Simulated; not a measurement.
# K3Ag3In2, r2SCAN: a self-consistent calculation at fixed positions

Program: an electronic-structure code (development build), plane waves with its own PAW datasets. The cell is a known structure type with other elements put in, then strained and with its atoms displaced. It was generated, and needn't be a real material.

## Input

Lengths are in Å, energies in eV and positions fractional. Keys for the starting density, mixing and convergence are left out.

```yaml
crystal:
  lattice:
    - [3.098212, 5.472926, 0.08958]
    - [-2.988939, 5.409837, 0.0899]
    - [-3.025743, 1.905359, 7.307504]
  atoms:
    - { symbol: K, position: [0.488897, 0.007036, 0.489626] }
    - { symbol: Ag, position: [0.468026, 0.517235, 3.8e-05] }
    - { symbol: Ag, position: [0.957125, 0.549724, 0.967513] }
    - { symbol: Ag, position: [0.53369, 0.991843, 0.989093] }
    - { symbol: K, position: [0.102902, 0.833033, 0.271101] }
    - { symbol: K, position: [0.900855, 0.152115, 0.758762] }
    - { symbol: In, position: [0.806662, 0.462668, 0.23905] }
    - { symbol: In, position: [0.244999, 0.521559, 0.737628] }
kpoints:
  mp_grid: { grid: [4, 4, 3], shift: [0.5, 0.0, 0.0] }
magnetization:
  spin_polarized: false
scf:
  occupations: { method: fermi_dirac, width: 0.0111 }
  lower_state_search: "off"
hamiltonian:
  pseudopotentials: { kind: paw }
  xc: r2scan
basis:
  ecutwfc: 500
```

## Result

- Free energy: -38661.8133 eV per cell, -4832.7267 eV per atom (its zero depends on the PAW datasets)
- Energy extrapolated to zero smearing: -38661.8113 eV per cell
- Valence electrons: 110
- k-points at the start of the run: 24
- Spin: not polarised

Electrons near each atom are the smooth valence density's integral over a sphere (radii in Å: K 1.40, Ag 1.40, In 1.40). The spheres may overlap, only waves up to 11 Å⁻¹ are summed, and the values aren't ionic charges.

| Atom | Electrons |
|---|---|
| K 1 | 7.81 |
| Ag 2 | 18.10 |
| Ag 3 | 18.30 |
| Ag 4 | 18.15 |
| K 5 | 7.86 |
| K 6 | 7.87 |
| In 7 | 11.68 |
| In 8 | 11.62 |

Long-wave Fourier components of the smooth valence density, as its integral over the cell times exp(-iG·r), in electrons:

| h k l | d, Å | Re | Im |
|---|---|---|---|
| 0 0 1 | 7.274 | 43.9 | 4.35 |
| 1 1 0 | 5.236 | -10.3 | 5.19 |
| 1 0 0 | 5.223 | -7.92 | 3.28 |
| 0 1 1 | 5.138 | -15.5 | 4.37 |
| 1 1 1 | 4.934 | -25.5 | 1.58 |
| 1 0 -1 | 4.779 | -20.3 | 7.65 |
| 0 1 0 | 4.712 | -21.1 | 6.44 |
| 1 0 1 | 3.854 | 0.34 | 5.87 |
| 0 1 2 | 3.821 | 1.62 | 7.94 |
| 1 1 -1 | 3.789 | 5.15 | 4.03 |
| 0 0 2 | 3.637 | 18.4 | 7.93 |
| 1 1 2 | 3.461 | -28.8 | -2.53 |
| 1 0 -2 | 3.358 | -30.1 | -0.35 |
| 0 1 -1 | 3.333 | -23.3 | 7.14 |

This state isn't known to be the ground state.
